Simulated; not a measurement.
# Cu2CaS2, a composed functional: a self-consistent calculation at fixed positions

Program: an electronic-structure code (development build), plane waves with its own PAW datasets. The cell is strained, with displaced atoms. It was generated, and needn't be a real material.

## Input

Lengths are in Å, energies in eV and positions fractional. Keys for the starting density, mixing and convergence are left out.

```yaml
crystal:
  lattice:
    - [2.04234, 3.418813, -0.042891]
    - [-1.895619, 3.334103, -0.015575]
    - [-0.045224, -0.055885, 6.568481]
  atoms:
    - { symbol: Cu, position: [0.386101, 0.334167, 0.368602], spin: 1.0 }
    - { symbol: Cu, position: [0.65617, 0.66789, 0.632533], spin: 1.0 }
    - { symbol: Ca, position: [0.007518, 0.953448, 0.977579], spin: 0.0 }
    - { symbol: S, position: [0.322159, 0.346397, 0.726756], spin: 0.0 }
    - { symbol: S, position: [0.674368, 0.651781, 0.266032], spin: 0.0 }
kpoints:
  mp_grid: { grid: [3, 3, 2], shift: [0, 0, 0] }
magnetization:
  spin_polarized: true
scf:
  occupations: { method: methfessel_paxton, width: 0.0304 }
hamiltonian:
  pseudopotentials: { kind: paw }
  xc:
    exchange: pbe
    correlation: pbe
    exx: { coeff: 0.226, omega: 0.302 }
basis:
  ecutwfc: 420
```

## Result

The hybrid ran on the mesh above. Its free energy and density were then corrected to a 5×5×3 mesh, by adding the change that a PBE run showed between the two meshes.

- Free energy: -16876.1108 eV per cell, -3375.2222 eV per atom (its zero depends on the PAW datasets)
- Valence electrons: 60
- k-points at the start of the run: 10
- Spin: collinear, with every site's spin moment under 0.01 μB

Electrons near each atom are the smooth valence density's integral over a sphere (radii in Å: Cu 1.40, Ca 1.40, S 1.32). The spheres may overlap, only waves up to 11 Å⁻¹ are summed, and the values aren't ionic charges.

| Atom | Electrons |
|---|---|
| Cu 1 | 18.81 |
| Cu 2 | 18.77 |
| Ca 3 | 8.48 |
| S 4 | 5.57 |
| S 5 | 5.54 |

Long-wave Fourier components of the smooth valence density, as its integral over the cell times exp(-iG·r), in electrons:

| h k l | d, Å | Re | Im |
|---|---|---|---|
| 0 0 1 | 6.567 | -16.9 | 1.21 |
| 1 0 0 | 3.465 | -17.0 | 2.38 |
| 1 1 0 | 3.374 | -6.77 | 2.81 |
| 0 1 0 | 3.337 | -13.0 | 1.85 |
| 0 0 2 | 3.284 | -2.89 | 1.45 |
| 1 0 -1 | 3.090 | 30.3 | -4.85 |
| 1 0 1 | 3.039 | 7.60 | 1.12 |
| 1 1 -1 | 3.022 | -3.46 | 2.49 |
| 1 1 1 | 2.981 | 27.2 | -1.88 |
| 0 1 1 | 2.979 | 0.79 | 2.55 |
| 0 1 -1 | 2.972 | 30.0 | 0.84 |
| 1 0 -2 | 2.408 | -11.5 | 0.72 |
| 1 1 -2 | 2.373 | 30.2 | -3.54 |
| 1 0 2 | 2.360 | 25.6 | -1.81 |

This state isn't known to be the ground state.
